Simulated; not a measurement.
# K2CrCl4, a composed functional: a self-consistent calculation at fixed positions

Program: an electronic-structure code (development build), plane waves with its own PAW datasets. The cell is a known structure type with other elements put in, at an estimated volume. It was generated, and needn't be a real material.

## Input

Lengths are in Å, energies in eV and positions fractional. Keys for the starting density, mixing and convergence are left out.

```yaml
crystal:
  lattice:
    - [0.0, 5.075028, 0.0]
    - [5.075028, 0.0, 0.0]
    - [2.537514, 2.537514, -7.781808]
  atoms:
    - { symbol: K, position: [0.362, 0.362, 0.276] }
    - { symbol: K, position: [0.638, 0.638, 0.724] }
    - { symbol: Cr, position: [0.0, 0.0, 0.0] }
    - { symbol: Cl, position: [0.6544, 0.1544, 0.6912] }
    - { symbol: Cl, position: [0.1544, 0.6544, 0.6912] }
    - { symbol: Cl, position: [0.3456, 0.8456, 0.3088] }
    - { symbol: Cl, position: [0.8456, 0.3456, 0.3088] }
kpoints:
  mp_grid: { grid: [2, 2, 2], shift: [0, 0, 0] }
magnetization:
  spin_polarized: false
scf:
  occupations: { method: fermi_dirac }
hamiltonian:
  pseudopotentials: { kind: paw }
  xc:
    exchange: pbe
    correlation: pbe
    exx: { coeff: 0.223, omega: 0.236 }
basis:
  ecutwfc: 420
```

## Result

The hybrid ran on the mesh above. Its free energy and density were then corrected to a 4×4×3 mesh, by adding the change that a PBE run showed between the two meshes.

- Free energy: -10773.6455 eV per cell, -1539.0922 eV per atom (its zero depends on the PAW datasets)
- Valence electrons: 60
- k-points at the start of the run: 4
- Spin: not polarised

Electrons near each atom are the smooth valence density's integral over a sphere (radii in Å: K 1.40, Cr 1.40, Cl 1.28). The spheres may overlap, only waves up to 11 Å⁻¹ are summed, and the values aren't ionic charges.

| Atom | Electrons |
|---|---|
| K 1 | 8.14 |
| K 2 | 8.14 |
| Cr 3 | 12.21 |
| Cl 4 | 6.23 |
| Cl 5 | 6.23 |
| Cl 6 | 6.23 |
| Cl 7 | 6.23 |

Long-wave Fourier components of the smooth valence density, as its integral over the cell times exp(-iG·r), in electrons:

| h k l | d, Å | Re | Im |
|---|---|---|---|
| 0 0 1 | 7.782 | 0.70 | 0.00 |
| 0 1 0 | 4.825 | 2.43 | 0.00 |
| 0 1 1 | 4.825 | 2.43 | 0.00 |
| 1 0 0 | 4.825 | 2.43 | 0.00 |
| 1 0 1 | 4.825 | 2.43 | 0.00 |
| 0 0 2 | 3.891 | -15.8 | 0.00 |
| 0 1 2 | 3.628 | 20.3 | 0.00 |
| 0 1 -1 | 3.628 | 20.3 | 0.00 |
| 1 0 2 | 3.628 | 20.3 | 0.00 |
| 1 0 -1 | 3.628 | 20.3 | 0.00 |
| 1 1 1 | 3.589 | 4.15 | 0.00 |
| 1 -1 0 | 3.589 | 4.15 | 0.00 |
| 1 1 0 | 3.259 | 13.4 | 0.00 |
| 1 1 2 | 3.259 | 13.4 | 0.00 |

This state isn't known to be the ground state.
